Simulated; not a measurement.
# Hg5Sr, PBE: a self-consistent calculation at fixed positions

Program: an electronic-structure code (development build), plane waves with its own PAW datasets. The cell is a known structure type with other elements put in, at an estimated volume, with no exact symmetry. It was generated, and needn't be a real material.

## Input

Lengths are in Å, energies in eV and positions fractional. Keys for the starting density, mixing and convergence are left out.

```yaml
crystal:
  lattice:
    - [6.28255874, -0.00400593, 4.499e-05]
    - [-3.14474844, 5.44117636, -0.00106572]
    - [3.499e-05, -0.00092875, 4.84423873]
  atoms:
    - { symbol: Hg, position: [0.308122, 0.680754, 0.037481] }
    - { symbol: Hg, position: [0.664678, 0.310056, 0.993653] }
    - { symbol: Sr, position: [0.995083, 0.952723, 0.011563] }
    - { symbol: Hg, position: [0.52316, 0.017495, 0.501975] }
    - { symbol: Hg, position: [0.521175, 0.510461, 0.519922] }
    - { symbol: Hg, position: [0.990825, 0.496232, 0.461936] }
kpoints:
  mp_grid: { grid: [4, 4, 4], shift: [0.0, 0.0, 0.0] }
magnetization:
  spin_polarized: false
scf:
  occupations: { method: fermi_dirac }
  lower_state_search: "off"
hamiltonian:
  pseudopotentials: { kind: paw }
  xc: pbe
basis:
  ecutwfc: 420
```

## Result

- Free energy: -72612.1272 eV per cell, -12102.0212 eV per atom (its zero depends on the PAW datasets)
- Energy extrapolated to zero smearing: -72612.0830 eV per cell
- Valence electrons: 110
- k-points at the start of the run: 36
- Spin: not polarised

Electrons near each atom are the smooth valence density's integral over a sphere (radii in Å: Hg 1.40, Sr 1.40). The spheres may overlap, only waves up to 11 Å⁻¹ are summed, and the values aren't ionic charges.

| Atom | Electrons |
|---|---|
| Hg 1 | 18.62 |
| Hg 2 | 18.62 |
| Sr 3 | 7.94 |
| Hg 4 | 18.59 |
| Hg 5 | 18.55 |
| Hg 6 | 18.62 |

Long-wave Fourier components of the smooth valence density, as its integral over the cell times exp(-iG·r), in electrons:

| h k l | d, Å | Re | Im |
|---|---|---|---|
| 1 -1 0 | 5.443 | -32.5 | -4.35 |
| 0 1 0 | 5.439 | -23.7 | 0.66 |
| 1 0 0 | 5.437 | -24.4 | 4.68 |
| 0 0 1 | 4.844 | -9.48 | -5.31 |
| 1 -1 1 | 3.619 | 3.61 | 4.66 |
| 1 -1 -1 | 3.618 | -1.83 | -8.48 |
| 0 1 -1 | 3.618 | 4.47 | -0.66 |
| 1 0 -1 | 3.617 | 11.2 | -0.46 |
| 0 1 1 | 3.617 | 11.5 | 4.50 |
| 1 0 1 | 3.617 | 3.93 | -10.1 |
| 1 -2 0 | 3.142 | 15.8 | -2.68 |
| 2 -1 0 | 3.141 | 16.5 | 1.51 |
| 1 1 0 | 3.139 | 17.5 | 4.19 |
| 2 -2 0 | 2.722 | 34.4 | -3.99 |

This state isn't known to be the ground state.
